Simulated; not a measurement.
# Hg2Nb4Se8, r2SCAN: a self-consistent calculation at fixed positions

Program: an electronic-structure code (development build), plane waves with its own PAW datasets. The cell is a known structure type with other elements put in, then strained and with its atoms displaced. It was generated, and needn't be a real material.

## Input

Lengths are in Å, energies in eV and positions fractional. Keys for the starting density, mixing and convergence are left out.

```yaml
crystal:
  lattice:
    - [0.052188, 5.692472, 5.488599]
    - [5.656866, 0.144769, 5.396018]
    - [5.667236, 5.610261, 0.134399]
  atoms:
    - { symbol: Hg, position: [0.01193, 0.982308, 0.00095] }
    - { symbol: Hg, position: [0.263642, 0.234151, 0.268269] }
    - { symbol: Nb, position: [0.615941, 0.604502, 0.637209] }
    - { symbol: Nb, position: [0.125698, 0.619484, 0.639271] }
    - { symbol: Nb, position: [0.638332, 0.609087, 0.120024] }
    - { symbol: Nb, position: [0.645871, 0.112162, 0.618289] }
    - { symbol: Se, position: [0.37024, 0.381142, 0.385761] }
    - { symbol: Se, position: [0.371194, 0.886129, 0.863712] }
    - { symbol: Se, position: [0.391359, 0.364049, 0.871354] }
    - { symbol: Se, position: [0.869316, 0.390754, 0.877363] }
    - { symbol: Se, position: [0.842131, 0.362595, 0.394541] }
    - { symbol: Se, position: [0.872384, 0.851837, 0.868434] }
    - { symbol: Se, position: [0.393426, 0.849068, 0.393431] }
    - { symbol: Se, position: [0.861619, 0.872296, 0.382176] }
kpoints:
  mp_grid: { grid: [3, 3, 3], shift: [0.0, 0.5, 0.5] }
magnetization:
  spin_polarized: false
scf:
  occupations: { method: fermi_dirac }
  lower_state_search: "off"
hamiltonian:
  pseudopotentials: { kind: paw }
  xc: r2scan
basis:
  ecutwfc: 500
```

## Result

- Free energy: -89740.9014 eV per cell, -6410.0644 eV per atom (its zero depends on the PAW datasets)
- Energy extrapolated to zero smearing: -89740.7237 eV per cell
- Valence electrons: 220
- k-points at the start of the run: 14
- Spin: not polarised

Electrons near each atom are the smooth valence density's integral over a sphere (radii in Å: Hg 1.40, Nb 1.40, Se 1.40). The spheres may overlap, only waves up to 11 Å⁻¹ are summed, and the values aren't ionic charges.

| Atom | Electrons |
|---|---|
| Hg 1 | 18.89 |
| Hg 2 | 18.82 |
| Nb 3 | 11.13 |
| Nb 4 | 11.09 |
| Nb 5 | 11.14 |
| Nb 6 | 11.18 |
| Se 7 | 15.21 |
| Se 8 | 15.25 |
| Se 9 | 15.22 |
| Se 10 | 15.22 |
| Se 11 | 15.27 |
| Se 12 | 15.25 |
| Se 13 | 15.25 |
| Se 14 | 15.21 |

Long-wave Fourier components of the smooth valence density, as its integral over the cell times exp(-iG·r), in electrons:

| h k l | d, Å | Re | Im |
|---|---|---|---|
| 1 1 1 | 6.510 | -0.34 | -0.30 |
| 1 0 0 | 6.431 | -3.33 | 2.58 |
| 0 0 1 | 6.297 | -3.16 | 3.80 |
| 0 1 0 | 6.284 | -0.03 | 0.63 |
| 0 1 1 | 5.636 | -3.35 | 1.78 |
| 1 0 1 | 5.575 | 5.29 | 1.76 |
| 1 1 0 | 5.372 | 2.25 | 0.90 |
| 1 1 2 | 3.985 | 29.7 | -8.18 |
| 2 1 1 | 3.951 | 30.3 | -15.7 |
| 1 -1 0 | 3.942 | 29.7 | -8.66 |
| 1 2 1 | 3.902 | 30.3 | 2.71 |
| 1 0 -1 | 3.874 | 30.1 | -2.64 |
| 0 1 -1 | 3.791 | 28.6 | 5.35 |
| 1 2 2 | 3.410 | 30.0 | -22.2 |

This state isn't known to be the ground state.
